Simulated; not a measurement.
# Cm2As2, r2SCAN: a self-consistent calculation at fixed positions

Program: an electronic-structure code (development build), plane waves with its own PAW datasets. The cell matches entry 1008976 of the Crystallography Open Database, at 0.970 times its volume per atom.

## Input

Lengths are in Å, energies in eV and positions fractional. Keys for the starting density, mixing and convergence are left out.

```yaml
crystal:
  lattice:
    - [2.92100548, 5.84201095, 2.92100548]
    - [2.92100548, 0.0, 2.92100548]
    - [-2.92100548, 0.0, 2.92100548]
  atoms:
    - { symbol: Cm, position: [0.0, 0.5, 0.5] }
    - { symbol: Cm, position: [0.5, 0.5, 0.0] }
    - { symbol: As, position: [0.0, 0.0, 0.0] }
    - { symbol: As, position: [0.5, 0.0, 0.5] }
kpoints:
  mp_grid: { grid: [3, 5, 4], shift: [0.5, 0.0, 0.0] }
magnetization:
  spin_polarized: true
scf:
  occupations: { method: fermi_dirac }
hamiltonian:
  pseudopotentials: { kind: paw }
  xc: r2scan
basis:
  ecutwfc: 500
```

## Result

- Free energy: -42134.3338 eV per cell, -10533.5835 eV per atom (its zero depends on the PAW datasets)
- Energy extrapolated to zero smearing: -42134.3249 eV per cell
- Valence electrons: 66
- k-points at the start of the run: 24
- Spin: collinear
- Total spin moment of the cell: about 14.0 μB

Electrons near each atom are the smooth valence density's integral over a sphere (radii in Å: Cm 1.40, As 1.40). The spheres may overlap, only waves up to 11 Å⁻¹ are summed, and the values aren't ionic charges. The spin moments are the program's own, from other spheres that don't overlap.

| Atom | Electrons | Spin moment, μB |
|---|---|---|
| Cm 1 | 15.35 | 6.77 |
| Cm 2 | 15.35 | 6.77 |
| As 3 | 14.37 | -0.12 |
| As 4 | 14.37 | -0.12 |

Long-wave Fourier components of the smooth valence density, as its integral over the cell times exp(-iG·r), in electrons:

| h k l | d, Å | Re | Im |
|---|---|---|---|
| 0 1 0 | 3.373 | 0.57 | 0.00 |
| 1 0 1 | 3.373 | 0.57 | 0.00 |
| 1 0 -1 | 3.373 | 0.57 | 0.00 |
| 2 1 0 | 3.373 | 0.56 | 0.00 |
| 1 1 1 | 2.921 | 38.5 | 0.00 |
| 1 1 -1 | 2.921 | 38.5 | 0.00 |
| 2 0 0 | 2.921 | 38.5 | 0.00 |
| 0 0 2 | 2.066 | 26.3 | 0.00 |
| 2 2 0 | 2.066 | 26.3 | 0.00 |
| 1 -1 1 | 2.066 | 26.3 | 0.00 |
| 1 -1 -1 | 2.066 | 26.3 | 0.00 |
| 3 1 1 | 2.066 | 26.3 | 0.00 |
| 3 1 -1 | 2.066 | 26.3 | 0.00 |
| 0 1 2 | 1.761 | 3.80 | 0.00 |

This state isn't known to be the ground state. An open f shell has many self-consistent states, and a run often ends in a higher one.
